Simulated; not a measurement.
# Yb4Ge2Zr, PBE: a self-consistent calculation at fixed positions

Program: an electronic-structure code (development build), plane waves with its own PAW datasets. The cell is a known structure type with other elements put in, then strained and with its atoms displaced. It was generated, and needn't be a real material.

## Input

Lengths are in Å, energies in eV and positions fractional. Keys for the starting density, mixing and convergence are left out.

```yaml
crystal:
  lattice:
    - [5.531235, 0.011186, 0.010644]
    - [-2.75593, 4.761842, 0.001261]
    - [-2.748724, 1.593311, 7.092289]
  atoms:
    - { symbol: Yb, position: [0.800574, 0.20263, 0.371149] }
    - { symbol: Yb, position: [0.20964, 0.776125, 0.638673] }
    - { symbol: Yb, position: [0.923312, 0.073856, 0.78592] }
    - { symbol: Yb, position: [0.065793, 0.925602, 0.212646] }
    - { symbol: Ge, position: [0.638584, 0.37232, 0.896824] }
    - { symbol: Ge, position: [0.365855, 0.635172, 0.090572] }
    - { symbol: Zr, position: [0.51353, 0.500729, 0.492707] }
kpoints:
  mp_grid: { grid: [4, 4, 3], shift: [0.0, 0.5, 0.0] }
magnetization:
  spin_polarized: true
scf:
  occupations: { method: gaussian, width: 0.0142 }
hamiltonian:
  pseudopotentials: { kind: paw }
  xc: pbe
basis:
  ecutwfc: 420
```

## Result

- Free energy: -67953.9275 eV per cell, -9707.7039 eV per atom (its zero depends on the PAW datasets)
- Energy extrapolated to zero smearing: -67953.9270 eV per cell
- Valence electrons: 136
- k-points at the start of the run: 24
- Spin: collinear, with every site's spin moment under 0.01 μB

Electrons near each atom are the smooth valence density's integral over a sphere (radii in Å: Yb 1.40, Ge 1.40, Zr 1.40). The spheres may overlap, only waves up to 11 Å⁻¹ are summed, and the values aren't ionic charges.

| Atom | Electrons |
|---|---|
| Yb 1 | 22.11 |
| Yb 2 | 22.10 |
| Yb 3 | 22.10 |
| Yb 4 | 22.07 |
| Ge 5 | 12.68 |
| Ge 6 | 12.69 |
| Zr 7 | 9.95 |

Long-wave Fourier components of the smooth valence density, as its integral over the cell times exp(-iG·r), in electrons:

| h k l | d, Å | Re | Im |
|---|---|---|---|
| 0 0 1 | 7.095 | -8.56 | 1.32 |
| 1 0 0 | 4.681 | 23.2 | 1.84 |
| 1 -1 -1 | 4.658 | 20.6 | 2.03 |
| 0 1 0 | 4.649 | 20.1 | 1.10 |
| 1 0 -1 | 4.362 | -5.01 | -0.20 |
| 1 -1 0 | 4.361 | -4.28 | 3.44 |
| 0 1 1 | 4.355 | -4.11 | -0.78 |
| 1 0 1 | 3.570 | -2.51 | -2.31 |
| 1 -1 -2 | 3.551 | 0.29 | -0.73 |
| 0 0 2 | 3.548 | -21.7 | 1.16 |
| 0 1 -1 | 3.546 | -1.67 | 2.98 |
| 1 -1 1 | 3.181 | 13.7 | -4.28 |
| 0 1 2 | 3.180 | 14.4 | -0.09 |
| 1 0 -2 | 3.175 | 13.8 | 0.60 |

This state isn't known to be the ground state.
